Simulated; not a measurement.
# Eu2As2Zn2F2, PBEsol +U: a self-consistent calculation at fixed positions

Program: an electronic-structure code (development build), plane waves with its own PAW datasets. The cell is a known structure type with other elements put in, then strained and with its atoms displaced. It was generated, and needn't be a real material.

## Input

Lengths are in Å, energies in eV and positions fractional. Keys for the starting density, mixing and convergence are left out.

```yaml
crystal:
  lattice:
    - [4.14038, -0.100167, -0.108116]
    - [-0.100167, 4.14571, -0.043202]
    - [-0.238242, -0.0952, 9.242889]
  atoms:
    - { symbol: Eu, position: [0.472725, 0.061826, 0.341169], spin: 0.84 }
    - { symbol: Eu, position: [0.985957, 0.522437, 0.646083], spin: 0.84 }
    - { symbol: As, position: [0.966657, 0.48641, 0.163173] }
    - { symbol: As, position: [0.522349, 0.979067, 0.809488] }
    - { symbol: Zn, position: [0.997394, 0.045232, 0.00199] }
    - { symbol: Zn, position: [0.507276, 0.464057, 0.001527] }
    - { symbol: F, position: [0.480584, 0.49919, 0.488963] }
    - { symbol: F, position: [0.047742, 0.95274, 0.498124] }
kpoints:
  mp_grid: { grid: [4, 4, 2], shift: [0.0, 0.0, 0.5] }
magnetization:
  spin_polarized: true
scf:
  occupations: { method: fermi_dirac }
hamiltonian:
  pseudopotentials: { kind: paw }
  xc: pbesol
  hubbard:
    projectors: all-electron-ortho-atomic
    sites: [{ species: Eu, l: f, u_eff: 2.72 }]
    double_counting: amf
basis:
  ecutwfc: 420
```

## Result

- Free energy: -35125.6897 eV per cell, -4390.7112 eV per atom (its zero depends on the PAW datasets)
- Energy extrapolated to zero smearing: -35125.6446 eV per cell
- Valence electrons: 102
- k-points at the start of the run: 16
- Spin: collinear
- Total spin moment of the cell: about 13.9 μB

Electrons near each atom are the smooth valence density's integral over a sphere (radii in Å: Eu 1.40, As 1.40, Zn 1.40, F 0.96). The spheres may overlap, only waves up to 11 Å⁻¹ are summed, and the values aren't ionic charges. The spin moments are the program's own, from other spheres that don't overlap.

| Atom | Electrons | Spin moment, μB |
|---|---|---|
| Eu 1 | 14.83 | 6.51 |
| Eu 2 | 14.80 | 6.52 |
| As 3 | 14.21 | -0.01 |
| As 4 | 14.06 | -0.01 |
| Zn 5 | 11.31 | 0.00 |
| Zn 6 | 11.30 | 0.00 |
| F 7 | 6.71 | -0.01 |
| F 8 | 6.71 | -0.01 |

Long-wave Fourier components of the smooth valence density, as its integral over the cell times exp(-iG·r), in electrons:

| h k l | d, Å | Re | Im |
|---|---|---|---|
| 0 0 1 | 9.232 | 3.85 | -0.41 |
| 0 0 2 | 4.616 | 9.03 | -2.71 |
| 0 1 0 | 4.141 | -1.25 | -5.49 |
| 1 0 0 | 4.133 | -0.24 | 1.17 |
| 1 0 -1 | 3.848 | 3.10 | 6.68 |
| 0 1 -1 | 3.811 | 6.81 | -7.80 |
| 0 1 1 | 3.747 | -7.78 | -2.32 |
| 1 0 1 | 3.700 | -0.90 | 4.07 |
| 1 0 -2 | 3.163 | 0.66 | 32.3 |
| 0 1 -2 | 3.118 | -7.31 | -35.6 |
| 0 0 3 | 3.077 | 5.71 | -4.74 |
| 0 1 2 | 3.048 | -1.32 | 30.9 |
| 1 0 2 | 3.001 | 7.44 | -37.7 |
| 1 -1 0 | 3.000 | -11.4 | -8.18 |

This state isn't known to be the ground state.
